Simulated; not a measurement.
# Rh4Ni2, r2SCAN: a self-consistent calculation at fixed positions

Program: an electronic-structure code (development build), plane waves with its own PAW datasets. The cell is a known structure type with other elements put in, at an estimated volume. It was generated, and needn't be a real material.

## Input

Lengths are in Å, energies in eV and positions fractional. Keys for the starting density, mixing and convergence are left out.

```yaml
crystal:
  lattice:
    - [0.0, 3.353253, 3.353253]
    - [3.353253, 0.0, 3.353253]
    - [3.353253, 3.353253, 0.0]
  atoms:
    - { symbol: Rh, position: [0.625, 0.625, 0.625] }
    - { symbol: Rh, position: [0.125, 0.625, 0.625] }
    - { symbol: Rh, position: [0.625, 0.625, 0.125] }
    - { symbol: Rh, position: [0.625, 0.125, 0.625] }
    - { symbol: Ni, position: [0.0, 0.0, 0.0] }
    - { symbol: Ni, position: [0.25, 0.25, 0.25] }
kpoints:
  mp_grid: { grid: [5, 5, 5], shift: [0.0, 0.0, 0.0] }
magnetization:
  spin_polarized: false
scf:
  occupations: { method: fermi_dirac }
  lower_state_search: "off"
hamiltonian:
  pseudopotentials: { kind: paw }
  xc: r2scan
basis:
  ecutwfc: 500
```

## Result

- Free energy: -37346.7981 eV per cell, -6224.4664 eV per atom (its zero depends on the PAW datasets)
- Energy extrapolated to zero smearing: -37346.5942 eV per cell
- Valence electrons: 104
- k-points at the start of the run: 10
- Spin: not polarised

Electrons near each atom are the smooth valence density's integral over a sphere (radii in Å: Rh 1.40, Ni 1.38). The spheres may overlap, only waves up to 11 Å⁻¹ are summed, and the values aren't ionic charges.

| Atom | Electrons |
|---|---|
| Rh 1 | 17.07 |
| Rh 2 | 17.07 |
| Rh 3 | 17.07 |
| Rh 4 | 17.07 |
| Ni 5 | 17.50 |
| Ni 6 | 17.50 |

Long-wave Fourier components of the smooth valence density, as its integral over the cell times exp(-iG·r), in electrons:

| h k l | d, Å | Re | Im |
|---|---|---|---|
| 0 0 1 | 3.872 | -2.89 | 2.89 |
| 0 1 0 | 3.872 | -2.89 | 2.89 |
| 1 0 0 | 3.872 | -2.89 | 2.89 |
| 1 1 1 | 3.872 | -2.89 | -2.89 |
| 0 1 -1 | 2.371 | 23.7 | 0.00 |
| 1 0 -1 | 2.371 | 23.7 | 0.00 |
| 1 1 2 | 2.371 | 23.7 | 0.00 |
| 1 2 1 | 2.371 | 23.7 | 0.00 |
| 1 -1 0 | 2.371 | 23.7 | 0.00 |
| 2 1 1 | 2.371 | 23.7 | 0.00 |
| 0 1 2 | 2.022 | 20.2 | 20.2 |
| 0 2 1 | 2.022 | 20.2 | 20.2 |
| 1 0 2 | 2.022 | 20.2 | 20.2 |
| 1 2 2 | 2.022 | 20.2 | -20.2 |

This state isn't known to be the ground state.
